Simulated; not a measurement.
# LuSe2Sn, a composed functional: a self-consistent calculation at fixed positions

Program: an electronic-structure code (development build), plane waves with its own PAW datasets. The cell is a known structure type with other elements put in, then strained and with its atoms displaced. It was generated, and needn't be a real material.

## Input

Lengths are in Å, energies in eV and positions fractional. Keys for the starting density, mixing and convergence are left out.

```yaml
crystal:
  lattice:
    - [1.923271, 3.321912, 0.02216]
    - [-1.944064, 3.333916, 0.001361]
    - [0.046605, -2.192706, 7.551911]
  atoms:
    - { symbol: Lu, position: [0.510783, 0.474072, 0.494186] }
    - { symbol: Se, position: [0.264651, 0.213156, 0.684423] }
    - { symbol: Se, position: [0.700493, 0.824964, 0.305169] }
    - { symbol: Sn, position: [0.071597, 0.009206, 0.990998] }
kpoints:
  mp_grid: { grid: [5, 5, 3], shift: [0.0, 0.5, 0.0] }
magnetization:
  spin_polarized: false
scf:
  occupations: { method: fermi_dirac, width: 0.0631 }
  lower_state_search: "off"
hamiltonian:
  pseudopotentials: { kind: paw }
  xc: { exchange: { slater: 0.29, b88: 0.71 }, correlation: lyp }
basis:
  ecutwfc: 420
```

## Result

- Free energy: -31513.6789 eV per cell, -7878.4197 eV per atom (its zero depends on the PAW datasets)
- Energy extrapolated to zero smearing: -31513.6695 eV per cell
- Valence electrons: 71
- k-points at the start of the run: 38
- Spin: not polarised

Electrons near each atom are the smooth valence density's integral over a sphere (radii in Å: Lu 1.40, Se 1.40, Sn 1.40). The spheres may overlap, only waves up to 11 Å⁻¹ are summed, and the values aren't ionic charges.

| Atom | Electrons |
|---|---|
| Lu 1 | 23.23 |
| Se 2 | 15.29 |
| Se 3 | 15.32 |
| Sn 4 | 12.01 |

Long-wave Fourier components of the smooth valence density, as its integral over the cell times exp(-iG·r), in electrons:

| h k l | d, Å | Re | Im |
|---|---|---|---|
| 0 0 1 | 7.559 | -21.7 | -0.50 |
| 0 0 2 | 3.780 | 10.9 | 1.32 |
| 0 1 0 | 3.314 | -1.23 | -4.42 |
| 1 0 0 | 3.305 | -14.9 | -3.04 |
| 1 1 -1 | 3.289 | -5.42 | -5.92 |
| 0 1 -1 | 3.220 | 3.57 | 4.79 |
| 1 1 0 | 3.199 | 2.61 | -2.20 |
| 1 0 -1 | 3.188 | 6.18 | -7.44 |
| 1 0 1 | 2.890 | 45.0 | -0.52 |
| 0 1 1 | 2.879 | 39.9 | 1.93 |
| 1 1 -2 | 2.861 | 40.3 | -5.45 |
| 0 1 -2 | 2.704 | -0.83 | -4.23 |
| 1 1 1 | 2.692 | 0.96 | -5.08 |
| 1 0 -2 | 2.671 | 6.89 | -0.90 |

This state isn't known to be the ground state.
